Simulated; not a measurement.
# S4HgCd, a composed functional: a self-consistent calculation at fixed positions

Program: an electronic-structure code (development build), plane waves with its own PAW datasets. The cell is a crystal's, with a point defect. It was generated, and needn't be a real material.

## Input

Lengths are in Å, energies in eV and positions fractional. Keys for the starting density, mixing and convergence are left out.

```yaml
crystal:
  lattice:
    - [0.012668, 0.000957, 4.148876]
    - [5.615521, -5.534964, 2.089962]
    - [5.569709, 5.50182, -2.056376]
  atoms:
    - { symbol: S, position: [0.986445, 0.009086, 0.992165] }
    - { symbol: S, position: [0.437306, 0.010073, 0.274217] }
    - { symbol: S, position: [0.56573, 0.274644, 0.984678] }
    - { symbol: S, position: [0.150472, 0.989661, 0.711953] }
    - { symbol: Hg, position: [0.862626, 0.717186, 0.015229] }
    - { symbol: Cd, position: [0.732911, 0.511134, 0.496591] }
kpoints:
  mp_grid: { grid: [5, 3, 3], shift: [0.0, 0.5, 0.5] }
magnetization:
  spin_polarized: false
scf:
  occupations: { method: cold, width: 0.0595 }
  lower_state_search: "off"
hamiltonian:
  pseudopotentials: { kind: paw }
  xc: { exchange: { pbe: 0.47, slater: 0.53 }, correlation: vwn5 }
basis:
  ecutwfc: 420
```

## Result

- Free energy: -25477.8813 eV per cell, -4246.3135 eV per atom (its zero depends on the PAW datasets)
- Energy extrapolated to zero smearing: -25477.8801 eV per cell
- Valence electrons: 64
- k-points at the start of the run: 23
- Spin: not polarised

Electrons near each atom are the smooth valence density's integral over a sphere (radii in Å: S 1.32, Hg 1.40, Cd 1.40). The spheres may overlap, only waves up to 11 Å⁻¹ are summed, and the values aren't ionic charges.

| Atom | Electrons |
|---|---|
| S 1 | 4.94 |
| S 2 | 4.83 |
| S 3 | 4.87 |
| S 4 | 4.85 |
| Hg 5 | 18.44 |
| Cd 6 | 18.50 |

Long-wave Fourier components of the smooth valence density, as its integral over the cell times exp(-iG·r), in electrons:

| h k l | d, Å | Re | Im |
|---|---|---|---|
| 0 1 0 | 7.880 | -7.30 | 13.8 |
| 0 0 1 | 7.833 | 8.17 | -1.48 |
| 0 1 1 | 5.593 | 17.4 | 11.4 |
| 0 1 -1 | 5.519 | 14.3 | 9.79 |
| 0 2 0 | 3.940 | 8.72 | -7.43 |
| 0 0 2 | 3.917 | 30.3 | -1.76 |
| 1 1 0 | 3.897 | -8.25 | -9.17 |
| 1 0 0 | 3.884 | 6.94 | 24.2 |
| 1 1 -1 | 3.883 | -9.83 | 19.3 |
| 1 0 -1 | 3.882 | 8.72 | -5.74 |
| 0 2 1 | 3.539 | -30.1 | -2.17 |
| 0 1 2 | 3.526 | -17.7 | 10.9 |
| 0 2 -1 | 3.501 | -27.1 | -3.58 |
| 0 1 -2 | 3.489 | -24.2 | 11.6 |

This state isn't known to be the ground state.
